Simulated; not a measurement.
# K2Zn6, PBE: a self-consistent calculation at fixed positions

Program: an electronic-structure code (development build), plane waves with its own PAW datasets. The cell is a known structure type with other elements put in, at an estimated volume. It was generated, and needn't be a real material.

## Input

Lengths are in Å, energies in eV and positions fractional. Keys for the starting density, mixing and convergence are left out.

```yaml
crystal:
  lattice:
    - [5.101621, 0.0, 0.0]
    - [0.0, 5.101621, 0.0]
    - [0.0, 0.0, 5.101621]
  atoms:
    - { symbol: K, position: [0.0, 0.0, 0.0] }
    - { symbol: K, position: [0.5, 0.5, 0.5] }
    - { symbol: Zn, position: [0.25, 0.0, 0.5] }
    - { symbol: Zn, position: [0.5, 0.75, 0.0] }
    - { symbol: Zn, position: [0.75, 0.0, 0.5] }
    - { symbol: Zn, position: [0.5, 0.25, 0.0] }
    - { symbol: Zn, position: [0.0, 0.5, 0.75] }
    - { symbol: Zn, position: [0.0, 0.5, 0.25] }
kpoints:
  mp_grid: { grid: [4, 4, 4], shift: [0.0, 0.0, 0.0] }
magnetization:
  spin_polarized: false
scf:
  occupations: { method: fermi_dirac, width: 0.0695 }
  lower_state_search: "off"
hamiltonian:
  pseudopotentials: { kind: paw }
  xc: pbe
basis:
  ecutwfc: 420
```

## Result

- Free energy: -22984.6527 eV per cell, -2873.0816 eV per atom (its zero depends on the PAW datasets)
- Energy extrapolated to zero smearing: -22984.6261 eV per cell
- Valence electrons: 90
- k-points at the start of the run: 10
- Spin: not polarised

Electrons near each atom are the smooth valence density's integral over a sphere (radii in Å: K 1.40, Zn 1.40). The spheres may overlap, only waves up to 11 Å⁻¹ are summed, and the values aren't ionic charges.

| Atom | Electrons |
|---|---|
| K 1 | 8.10 |
| K 2 | 8.10 |
| Zn 3 | 11.31 |
| Zn 4 | 11.31 |
| Zn 5 | 11.31 |
| Zn 6 | 11.31 |
| Zn 7 | 11.31 |
| Zn 8 | 11.31 |

Long-wave Fourier components of the smooth valence density, as its integral over the cell times exp(-iG·r), in electrons:

| h k l | d, Å | Re | Im |
|---|---|---|---|
| 0 1 1 | 3.607 | -6.85 | 0.00 |
| 0 1 -1 | 3.607 | -6.85 | 0.00 |
| 1 0 1 | 3.607 | -6.85 | 0.00 |
| 1 0 -1 | 3.607 | -6.85 | 0.00 |
| 1 1 0 | 3.607 | -6.85 | 0.00 |
| 1 -1 0 | 3.607 | -6.85 | 0.00 |
| 0 0 2 | 2.551 | 23.9 | 0.00 |
| 0 2 0 | 2.551 | 23.9 | 0.00 |
| 2 0 0 | 2.551 | 23.9 | 0.00 |
| 0 1 2 | 2.281 | 28.1 | 0.00 |
| 0 1 -2 | 2.281 | 28.1 | 0.00 |
| 0 2 1 | 2.281 | -28.1 | 0.00 |
| 0 2 -1 | 2.281 | -28.1 | 0.00 |
| 1 0 2 | 2.281 | -28.1 | 0.00 |

This state isn't known to be the ground state.
